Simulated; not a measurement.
# Zn2W2O8, PBE: a self-consistent calculation at fixed positions

Program: an electronic-structure code (development build), plane waves with its own PAW datasets. The cell is strained, with displaced atoms. It was generated, and needn't be a real material.

## Input

Lengths are in Å, energies in eV and positions fractional. Keys for the starting density, mixing and convergence are left out.

```yaml
crystal:
  lattice:
    - [4.65800189, -0.06989342, -0.0827288]
    - [-0.08519271, 5.63446667, -0.11402579]
    - [-0.14083072, -0.0973958, 4.91485235]
  atoms:
    - { symbol: Zn, position: [0.50173408, 0.66590081, 0.25014281] }
    - { symbol: Zn, position: [0.50250275, 0.3240004, 0.75143862] }
    - { symbol: W, position: [0.01815716, 0.17386091, 0.26938881] }
    - { symbol: W, position: [0.01748901, 0.8074406, 0.76124057] }
    - { symbol: O, position: [0.21587813, 0.34428771, 0.36436187] }
    - { symbol: O, position: [0.74728033, 0.36353248, 0.10334804] }
    - { symbol: O, position: [0.76110806, 0.64405053, 0.60709809] }
    - { symbol: O, position: [0.26501233, 0.62711443, 0.88155699] }
    - { symbol: O, position: [0.18654503, 0.91033635, 0.43395308] }
    - { symbol: O, position: [0.77926374, 0.88455079, 0.02389482] }
    - { symbol: O, position: [0.81965402, 0.11338109, 0.50046282] }
    - { symbol: O, position: [0.19430274, 0.13153981, 0.95698889] }
kpoints:
  mp_grid: { grid: [4, 3, 4], shift: [0.0, 0.0, 0.0] }
magnetization:
  spin_polarized: false
scf:
  occupations: { method: cold, width: 0.0155 }
  lower_state_search: "off"
hamiltonian:
  pseudopotentials: { kind: paw }
  xc: pbe
basis:
  ecutwfc: 420
```

## Result

- Free energy: -31935.9239 eV per cell, -2661.3270 eV per atom (its zero depends on the PAW datasets)
- Energy extrapolated to zero smearing: -31935.9239 eV per cell
- Valence electrons: 100
- k-points at the start of the run: 26
- Spin: not polarised

Electrons near each atom are the smooth valence density's integral over a sphere (radii in Å: Zn 1.40, W 1.40, O 0.95). The spheres may overlap, only waves up to 11 Å⁻¹ are summed, and the values aren't ionic charges.

| Atom | Electrons |
|---|---|
| Zn 1 | 11.23 |
| Zn 2 | 11.21 |
| W 3 | 17.42 |
| W 4 | 14.82 |
| O 5 | 6.73 |
| O 6 | 5.80 |
| O 7 | 6.01 |
| O 8 | 5.97 |
| O 9 | 5.89 |
| O 10 | 5.86 |
| O 11 | 6.24 |
| O 12 | 5.90 |

Long-wave Fourier components of the smooth valence density, as its integral over the cell times exp(-iG·r), in electrons:

| h k l | d, Å | Re | Im |
|---|---|---|---|
| 0 1 0 | 5.629 | 1.96 | -1.42 |
| 0 0 1 | 4.909 | 0.47 | -1.90 |
| 1 0 0 | 4.652 | 8.34 | -1.52 |
| 0 1 -1 | 3.777 | 5.53 | 3.17 |
| 1 -1 0 | 3.643 | 22.1 | 0.13 |
| 0 1 1 | 3.627 | -9.12 | -0.80 |
| 1 1 0 | 3.531 | 18.1 | -2.33 |
| 1 0 -1 | 3.459 | -2.89 | 1.05 |
| 1 0 1 | 3.299 | -3.33 | -1.48 |
| 1 1 -1 | 2.954 | 26.7 | 2.68 |
| 1 -1 -1 | 2.940 | -26.7 | 1.97 |
| 1 -1 1 | 2.911 | 25.8 | -2.38 |
| 0 2 0 | 2.814 | -18.5 | -2.29 |
| 1 1 1 | 2.786 | -27.3 | 2.04 |

This state isn't known to be the ground state.
